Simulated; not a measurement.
# P2I6N, PBE: a self-consistent calculation at fixed positions

Program: an electronic-structure code (development build), plane waves with its own PAW datasets. The cell is a crystal's, with a point defect. It was generated, and needn't be a real material.

## Input

Lengths are in Å, energies in eV and positions fractional. Keys for the starting density, mixing and convergence are left out.

```yaml
crystal:
  lattice:
    - [3.180971, -2.47994, -5.947952]
    - [-0.00616, 4.017633, -5.95848]
    - [5.208444, 6.501803, 0.000475]
  atoms:
    - { symbol: P, position: [0.209189, 0.589385, 0.592398] }
    - { symbol: P, position: [0.797044, 0.373647, 0.422567] }
    - { symbol: I, position: [0.430501, 0.828856, 0.24628] }
    - { symbol: I, position: [0.746769, 0.180055, 0.241951] }
    - { symbol: I, position: [0.058466, 0.496253, 0.253972] }
    - { symbol: I, position: [0.56301, 0.201113, 0.742722] }
    - { symbol: I, position: [0.243387, 0.819548, 0.749823] }
    - { symbol: I, position: [0.923579, 0.508879, 0.741849] }
    - { symbol: "N", position: [0.561155, 0.925546, 0.498984] }
kpoints:
  mp_grid: { grid: [3, 4, 3], shift: [0.5, 0.5, 0.0] }
magnetization:
  spin_polarized: false
scf:
  occupations: { method: fermi_dirac }
hamiltonian:
  pseudopotentials: { kind: paw }
  xc: pbe
total_charge: -2
basis:
  ecutwfc: 420
```

## Result

- Free energy: -46954.3803 eV per cell, -5217.1534 eV per atom (its zero depends on the PAW datasets)
- Energy extrapolated to zero smearing: -46954.1823 eV per cell
- Valence electrons: 119
- k-points at the start of the run: 18
- Spin: not polarised

Electrons near each atom are the smooth valence density's integral over a sphere (radii in Å: P 1.39, I 1.40, N 1.02). The spheres may overlap, only waves up to 11 Å⁻¹ are summed, and the values aren't ionic charges.

| Atom | Electrons |
|---|---|
| P 1 | 4.40 |
| P 2 | 4.23 |
| I 3 | 15.08 |
| I 4 | 15.10 |
| I 5 | 15.11 |
| I 6 | 15.16 |
| I 7 | 15.11 |
| I 8 | 15.08 |
| N 9 | 4.30 |

Long-wave Fourier components of the smooth valence density, as its integral over the cell times exp(-iG·r), in electrons:

| h k l | d, Å | Re | Im |
|---|---|---|---|
| 0 0 1 | 7.231 | -12.7 | 0.23 |
| 1 0 0 | 6.029 | -2.05 | 2.56 |
| 0 1 1 | 6.001 | -1.00 | -4.19 |
| 1 1 0 | 5.955 | -1.72 | -0.42 |
| 0 1 0 | 5.427 | -6.70 | 0.91 |
| 1 1 1 | 5.410 | -5.50 | 2.59 |
| 1 0 -1 | 5.385 | -6.88 | -1.69 |
| 1 0 1 | 4.125 | 9.33 | -1.53 |
| 0 1 2 | 4.088 | 7.56 | 1.73 |
| 1 1 -1 | 4.066 | 11.4 | -2.68 |
| 1 -1 -1 | 3.618 | -28.7 | -5.18 |
| 0 0 2 | 3.615 | -63.5 | -3.62 |
| 1 2 1 | 3.593 | -24.2 | 2.74 |
| 2 1 0 | 3.593 | -26.7 | -2.38 |

This state isn't known to be the ground state.
